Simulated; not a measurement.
# Cu4S8Yb4, PBE: a self-consistent calculation at fixed positions

Program: an electronic-structure code (development build), plane waves with its own PAW datasets. The cell is strained, with displaced atoms. It was generated, and needn't be a real material.

## Input

Lengths are in Å, energies in eV and positions fractional. Keys for the starting density, mixing and convergence are left out.

```yaml
crystal:
  lattice:
    - [13.196859, -0.17083, -0.038766]
    - [-0.050771, 3.695407, 0.006415]
    - [-0.018341, 0.010212, 6.158744]
  atoms:
    - { symbol: Cu, position: [0.442391, 0.281253, 0.412437] }
    - { symbol: Cu, position: [0.05673, 0.744778, 0.88208] }
    - { symbol: Cu, position: [0.951831, 0.257912, 0.10809] }
    - { symbol: Cu, position: [0.552058, 0.723081, 0.61107] }
    - { symbol: S, position: [0.279686, 0.235583, 0.232985] }
    - { symbol: S, position: [0.21339, 0.733693, 0.730192] }
    - { symbol: S, position: [0.799557, 0.255491, 0.283277] }
    - { symbol: S, position: [0.702454, 0.763459, 0.775671] }
    - { symbol: Yb, position: [0.147804, 0.258054, 0.525824] }
    - { symbol: Yb, position: [0.355832, 0.753323, 0.994868] }
    - { symbol: Yb, position: [0.628696, 0.249194, 0.020227] }
    - { symbol: Yb, position: [0.869111, 0.75551, 0.515633] }
    - { symbol: S, position: [0.467993, 0.250335, 0.766423] }
    - { symbol: S, position: [0.027343, 0.73716, 0.249875] }
    - { symbol: S, position: [0.967865, 0.239277, 0.74908] }
    - { symbol: S, position: [0.522862, 0.77544, 0.254295] }
kpoints:
  mp_grid: { grid: [2, 5, 3], shift: [0.0, 0.5, 0.0] }
magnetization:
  spin_polarized: false
scf:
  occupations: { method: fermi_dirac }
  lower_state_search: "off"
hamiltonian:
  pseudopotentials: { kind: paw }
  xc: pbe
basis:
  ecutwfc: 420
```

## Result

- Free energy: -88914.1776 eV per cell, -5557.1361 eV per atom (its zero depends on the PAW datasets)
- Energy extrapolated to zero smearing: -88913.8092 eV per cell
- Valence electrons: 220
- k-points at the start of the run: 16
- Spin: not polarised

Electrons near each atom are the smooth valence density's integral over a sphere (radii in Å: Cu 1.40, S 1.32, Yb 1.40). The spheres may overlap, only waves up to 11 Å⁻¹ are summed, and the values aren't ionic charges.

| Atom | Electrons |
|---|---|
| Cu 1 | 18.81 |
| Cu 2 | 18.84 |
| Cu 3 | 18.97 |
| Cu 4 | 18.92 |
| S 5 | 5.52 |
| S 6 | 5.72 |
| S 7 | 5.52 |
| S 8 | 5.50 |
| Yb 9 | 22.34 |
| Yb 10 | 22.21 |
| Yb 11 | 22.17 |
| Yb 12 | 22.23 |
| S 13 | 5.61 |
| S 14 | 5.55 |
| S 15 | 5.61 |
| S 16 | 5.58 |

Long-wave Fourier components of the smooth valence density, as its integral over the cell times exp(-iG·r), in electrons:

| h k l | d, Å | Re | Im |
|---|---|---|---|
| 1 0 0 | 13.193 | -0.19 | -5.07 |
| 2 0 0 | 6.596 | 42.8 | 0.20 |
| 0 0 1 | 6.159 | -1.60 | 6.46 |
| 1 0 -1 | 5.593 | -7.57 | -2.40 |
| 1 0 1 | 5.568 | 0.28 | 2.58 |
| 2 0 -1 | 4.515 | -25.0 | -4.51 |
| 2 0 1 | 4.489 | 27.0 | -3.31 |
| 3 0 0 | 4.398 | -0.55 | 9.21 |
| 0 1 0 | 3.694 | -6.21 | 0.05 |
| 3 0 -1 | 3.589 | 84.4 | 6.89 |
| 1 -1 0 | 3.583 | 3.45 | -0.14 |
| 3 0 1 | 3.569 | 90.6 | -6.08 |
| 1 1 0 | 3.533 | 2.25 | 3.19 |
| 4 0 0 | 3.298 | -35.4 | 1.15 |

This state isn't known to be the ground state.
